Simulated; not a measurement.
# Cu2Cr4O8, PBE +U: a self-consistent calculation at fixed positions

Program: an electronic-structure code (development build), plane waves with its own PAW datasets. The cell is strained, with displaced atoms. It was generated, and needn't be a real material.

## Input

Lengths are in Å, energies in eV and positions fractional. Keys for the starting density, mixing and convergence are left out.

```yaml
crystal:
  lattice:
    - [-3.083687, 3.109458, 3.931217]
    - [3.068158, -2.978943, 3.818052]
    - [3.179903, 3.075159, -3.830085]
  atoms:
    - { symbol: Cu, position: [0.628624, 0.380436, 0.248726] }
    - { symbol: Cu, position: [0.367236, 0.624188, 0.749241] }
    - { symbol: Cr, position: [0.993762, 0.996993, 0.99255] }
    - { symbol: Cr, position: [0.997884, 0.503763, 0.004493] }
    - { symbol: Cr, position: [0.505014, 0.003522, 0.510038] }
    - { symbol: Cr, position: [0.993633, 0.995779, 0.490022] }
    - { symbol: O, position: [0.798526, 0.252892, 0.542193] }
    - { symbol: O, position: [0.25486, 0.217202, 0.476169] }
    - { symbol: O, position: [0.218211, 0.261737, 0.974369] }
    - { symbol: O, position: [0.251735, 0.788657, 0.029483] }
    - { symbol: O, position: [0.202344, 0.735663, 0.4623] }
    - { symbol: O, position: [0.748266, 0.204877, 0.962826] }
    - { symbol: O, position: [0.773861, 0.747386, 0.029616] }
    - { symbol: O, position: [0.751689, 0.78018, 0.537541] }
kpoints:
  mp_grid: { grid: [4, 4, 4], shift: [0.0, 0.0, 0.5] }
magnetization:
  spin_polarized: true
scf:
  occupations: { method: fermi_dirac, width: 0.1015 }
hamiltonian:
  pseudopotentials: { kind: paw }
  xc: pbe
  hubbard:
    projectors: all-electron-ortho-atomic
    sites:
      - { species: Cr, l: d, u: 4.92, j: 0.82 }
      - { species: Cu, l: d, u: 5.4, j: 0.75 }
basis:
  ecutwfc: 420
```

## Result

- Free energy: -31292.5807 eV per cell, -2235.1843 eV per atom (its zero depends on the PAW datasets)
- Energy extrapolated to zero smearing: -31292.5733 eV per cell
- Valence electrons: 142
- k-points at the start of the run: 32
- Spin: collinear
- Total spin moment of the cell: about 10.0 μB

Electrons near each atom are the smooth valence density's integral over a sphere (radii in Å: Cu 1.40, Cr 1.40, O 0.95). The spheres may overlap, only waves up to 11 Å⁻¹ are summed, and the values aren't ionic charges. The spin moments are the program's own, from other spheres that don't overlap.

| Atom | Electrons | Spin moment, μB |
|---|---|---|
| Cu 1 | 18.59 | -0.59 |
| Cu 2 | 18.77 | -0.62 |
| Cr 3 | 13.95 | 2.38 |
| Cr 4 | 13.87 | 2.40 |
| Cr 5 | 13.72 | 2.43 |
| Cr 6 | 13.92 | 2.35 |
| O 7 | 5.74 | -0.08 |
| O 8 | 5.74 | -0.07 |
| O 9 | 5.71 | -0.07 |
| O 10 | 5.72 | -0.07 |
| O 11 | 5.73 | -0.08 |
| O 12 | 5.76 | -0.06 |
| O 13 | 5.74 | -0.05 |
| O 14 | 5.75 | -0.07 |

Long-wave Fourier components of the smooth valence density, as its integral over the cell times exp(-iG·r), in electrons:

| h k l | d, Å | Re | Im |
|---|---|---|---|
| 1 0 0 | 4.911 | 5.18 | 1.15 |
| 1 0 -1 | 4.873 | 2.29 | 0.83 |
| 0 1 0 | 4.851 | 2.78 | 0.95 |
| 0 1 -1 | 4.754 | -3.74 | -0.97 |
| 0 0 1 | 4.463 | 0.24 | 0.92 |
| 1 -1 0 | 4.326 | -0.33 | 0.91 |
| 1 1 -1 | 3.873 | 1.84 | -0.32 |
| 1 -1 -1 | 3.123 | 31.1 | 1.37 |
| 1 -1 1 | 3.090 | -31.1 | -1.30 |
| 1 1 0 | 2.955 | 27.9 | 2.30 |
| 2 0 -1 | 2.925 | 28.0 | 0.94 |
| 1 1 -2 | 2.896 | -28.1 | -2.07 |
| 0 2 -1 | 2.848 | -27.7 | 2.17 |
| 0 1 1 | 2.662 | -31.8 | 1.43 |

This state isn't known to be the ground state.
